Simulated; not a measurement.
# SrNb3O6, PBE: a self-consistent calculation at fixed positions

Program: an electronic-structure code (development build), plane waves with its own PAW datasets. The cell is a known structure type with other elements put in, at an estimated volume. It was generated, and needn't be a real material.

## Input

Lengths are in Å, energies in eV and positions fractional. Keys for the starting density, mixing and convergence are left out.

```yaml
crystal:
  lattice:
    - [5.563928, 3.212336, 1.133848]
    - [-5.563928, 3.212336, 1.133848]
    - [0.0, -6.424672, 1.133848]
  atoms:
    - { symbol: Sr, position: [0.7871, 0.7871, 0.7871] }
    - { symbol: Nb, position: [0.2862, 0.2863, 0.7965] }
    - { symbol: Nb, position: [0.7965, 0.2862, 0.2863] }
    - { symbol: Nb, position: [0.2863, 0.7965, 0.2862] }
    - { symbol: O, position: [0.0235, 0.7626, 0.5386] }
    - { symbol: O, position: [0.5386, 0.0235, 0.7626] }
    - { symbol: O, position: [0.7626, 0.5386, 0.0235] }
    - { symbol: O, position: [0.5386, 0.7626, 0.0235] }
    - { symbol: O, position: [0.7626, 0.0235, 0.5386] }
    - { symbol: O, position: [0.0235, 0.5386, 0.7626] }
kpoints:
  mp_grid: { grid: [6, 6, 6], shift: [0.0, 0.0, 0.0] }
magnetization:
  spin_polarized: false
scf:
  occupations: { method: fermi_dirac }
  lower_state_search: "off"
hamiltonian:
  pseudopotentials: { kind: paw }
  xc: pbe
basis:
  ecutwfc: 420
```

## Result

- Free energy: -20603.8805 eV per cell, -2060.3881 eV per atom (its zero depends on the PAW datasets)
- Energy extrapolated to zero smearing: -20603.7893 eV per cell
- Valence electrons: 85
- k-points at the start of the run: 40
- Spin: not polarised

Electrons near each atom are the smooth valence density's integral over a sphere (radii in Å: Sr 1.40, Nb 1.40, O 0.95). The spheres may overlap, only waves up to 11 Å⁻¹ are summed, and the values aren't ionic charges.

| Atom | Electrons |
|---|---|
| Sr 1 | 8.15 |
| Nb 2 | 11.99 |
| Nb 3 | 11.99 |
| Nb 4 | 11.99 |
| O 5 | 5.80 |
| O 6 | 5.80 |
| O 7 | 5.80 |
| O 8 | 5.81 |
| O 9 | 5.81 |
| O 10 | 5.81 |

Long-wave Fourier components of the smooth valence density, as its integral over the cell times exp(-iG·r), in electrons:

| h k l | d, Å | Re | Im |
|---|---|---|---|
| 0 1 -1 | 5.564 | -12.7 | 0.01 |
| 1 0 -1 | 5.564 | -12.7 | -0.01 |
| 1 -1 0 | 5.564 | -12.7 | 0.01 |
| 1 1 -2 | 3.212 | 4.08 | -0.68 |
| 1 -2 1 | 3.212 | 4.08 | -0.68 |
| 2 -1 -1 | 3.212 | 4.08 | 0.68 |
| 0 0 1 | 3.208 | 0.88 | 7.91 |
| 0 1 0 | 3.208 | 0.88 | 7.91 |
| 1 0 0 | 3.208 | 0.88 | 7.91 |
| 0 2 -2 | 2.782 | 14.3 | 0.00 |
| 2 0 -2 | 2.782 | 14.3 | 0.00 |
| 2 -2 0 | 2.782 | 14.3 | 0.00 |
| 1 1 -1 | 2.779 | 6.87 | 13.3 |
| 1 -1 1 | 2.779 | 6.87 | 13.3 |

This state isn't known to be the ground state.
